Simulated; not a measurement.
# HgSnCu2S4, PBE: a self-consistent calculation at fixed positions

Program: an electronic-structure code (development build), plane waves with its own PAW datasets. The cell matches entry 2312276 of the Crystallography Open Database, at 0.978 times its volume per atom.

## Input

Lengths are in Å, energies in eV and positions fractional. Keys for the starting density, mixing and convergence are left out.

```yaml
crystal:
  lattice:
    - [0.0, 5.538034, 0.0]
    - [5.538034, 0.0, 0.0]
    - [2.769017, 2.769017, -5.389356]
  atoms:
    - { symbol: Hg, position: [0.0, 0.0, 0.0] }
    - { symbol: Sn, position: [0.5, 0.5, 0.0] }
    - { symbol: Cu, position: [0.25, 0.75, 0.5] }
    - { symbol: Cu, position: [0.75, 0.25, 0.5] }
    - { symbol: S, position: [0.60342, 0.60342, 0.27356] }
    - { symbol: S, position: [0.39658, 0.87698, 0.72644] }
    - { symbol: S, position: [0.12302, 0.12302, 0.27356] }
    - { symbol: S, position: [0.87698, 0.39658, 0.72644] }
kpoints:
  mp_grid: { grid: [4, 4, 4], shift: [0.0, 0.0, 0.0] }
magnetization:
  spin_polarized: false
scf:
  occupations: { method: fermi_dirac }
  lower_state_search: "off"
hamiltonian:
  pseudopotentials: { kind: paw }
  xc: pbe
basis:
  ecutwfc: 420
```

## Result

- Free energy: -36698.4169 eV per cell, -4587.3021 eV per atom (its zero depends on the PAW datasets)
- Energy extrapolated to zero smearing: -36698.4103 eV per cell
- Valence electrons: 96
- k-points at the start of the run: 13
- Spin: not polarised

Electrons near each atom are the smooth valence density's integral over a sphere (radii in Å: Hg 1.40, Sn 1.40, Cu 1.40, S 1.32). The spheres may overlap, only waves up to 11 Å⁻¹ are summed, and the values aren't ionic charges.

| Atom | Electrons |
|---|---|
| Hg 1 | 18.67 |
| Sn 2 | 12.45 |
| Cu 3 | 18.75 |
| Cu 4 | 18.75 |
| S 5 | 5.47 |
| S 6 | 5.47 |
| S 7 | 5.47 |
| S 8 | 5.47 |

Long-wave Fourier components of the smooth valence density, as its integral over the cell times exp(-iG·r), in electrons:

| h k l | d, Å | Re | Im |
|---|---|---|---|
| 0 0 1 | 5.389 | -9.01 | 0.00 |
| 0 1 0 | 4.926 | 4.81 | 0.00 |
| 0 1 1 | 4.926 | 4.81 | 0.00 |
| 1 0 0 | 4.926 | 4.81 | 0.00 |
| 1 0 1 | 4.926 | 4.81 | 0.00 |
| 1 1 1 | 3.916 | -7.52 | 0.00 |
| 1 -1 0 | 3.916 | -7.52 | 0.00 |
| 1 1 0 | 3.168 | 51.3 | -11.3 |
| 1 1 2 | 3.168 | 51.3 | 11.3 |
| 1 -1 1 | 3.168 | 51.3 | -11.3 |
| 1 -1 -1 | 3.168 | 51.3 | 11.3 |
| 0 1 2 | 3.014 | 5.02 | 0.00 |
| 0 1 -1 | 3.014 | 5.02 | 0.00 |
| 1 0 2 | 3.014 | 5.02 | 0.00 |

This state isn't known to be the ground state.
